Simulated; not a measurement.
# CdTiO3, a composed functional: a self-consistent calculation at fixed positions

Program: an electronic-structure code (development build), plane waves with its own PAW datasets. The cell is a known structure type with other elements put in, at an estimated volume. It was generated, and needn't be a real material.

## Input

Lengths are in Å, energies in eV and positions fractional. Keys for the starting density, mixing and convergence are left out.

```yaml
crystal:
  lattice:
    - [3.80379193, 0.0, 0.0]
    - [0.0, 3.80379193, 0.0]
    - [0.0, 0.0, 4.03410581]
  atoms:
    - { symbol: Cd, position: [0.0, 0.0, 0.0] }
    - { symbol: Ti, position: [0.5, 0.5, 0.5368], spin: 1.0 }
    - { symbol: O, position: [0.5, 0.5, 0.11] }
    - { symbol: O, position: [0.5, 0.0, 0.609] }
    - { symbol: O, position: [0.0, 0.5, 0.609] }
kpoints:
  mp_grid: { grid: [3, 3, 3], shift: [0, 0, 0] }
magnetization:
  spin_polarized: true
scf:
  occupations: { method: fermi_dirac, width: 0.0389 }
hamiltonian:
  pseudopotentials: { kind: paw }
  xc: { exchange: pbe, correlation: pbe, exx: { coeff: 0.37, omega: 0.3 } }
basis:
  ecutwfc: 420
```

## Result

The hybrid ran on the mesh above. Its free energy and density were then corrected to a 5×5×5 mesh, by adding the change that a PBE run showed between the two meshes.

- Free energy: -12463.5701 eV per cell, -2492.7140 eV per atom (its zero depends on the PAW datasets)
- Valence electrons: 50
- k-points at the start of the run: 6
- Spin: collinear, with every site's spin moment under 0.01 μB

Electrons near each atom are the smooth valence density's integral over a sphere (radii in Å: Cd 1.40, Ti 1.40, O 0.95). The spheres may overlap, only waves up to 11 Å⁻¹ are summed, and the values aren't ionic charges.

| Atom | Electrons |
|---|---|
| Cd 1 | 18.34 |
| Ti 2 | 12.43 |
| O 3 | 5.79 |
| O 4 | 5.81 |
| O 5 | 5.81 |

Long-wave Fourier components of the smooth valence density, as the integral over the cell of the density times exp(-iG·r), in electrons:

| h k l | d, Å | Re | Im |
|---|---|---|---|
| 0 0 1 | 4.034 | 3.16 | 5.30 |
| 0 1 0 | 3.804 | 1.81 | 0.00 |
| 1 0 0 | 3.804 | 1.81 | 0.00 |
| 0 1 1 | 2.768 | 15.9 | 1.30 |
| 0 1 -1 | 2.768 | 15.9 | -1.30 |
| 1 0 1 | 2.768 | 15.9 | 1.30 |
| 1 0 -1 | 2.768 | 15.9 | -1.30 |
| 1 1 0 | 2.690 | 14.6 | 0.00 |
| 1 -1 0 | 2.690 | 14.6 | 0.00 |
| 1 1 1 | 2.238 | 13.5 | -5.49 |
| 1 1 -1 | 2.238 | 13.5 | 5.49 |
| 1 -1 1 | 2.238 | 13.5 | -5.49 |
| 1 -1 -1 | 2.238 | 13.5 | 5.49 |
| 0 0 2 | 2.017 | 15.5 | -11.2 |

This state isn't known to be the ground state. A hybrid can settle in a wrong state on a partly filled d or f shell, so these values are doubtful.
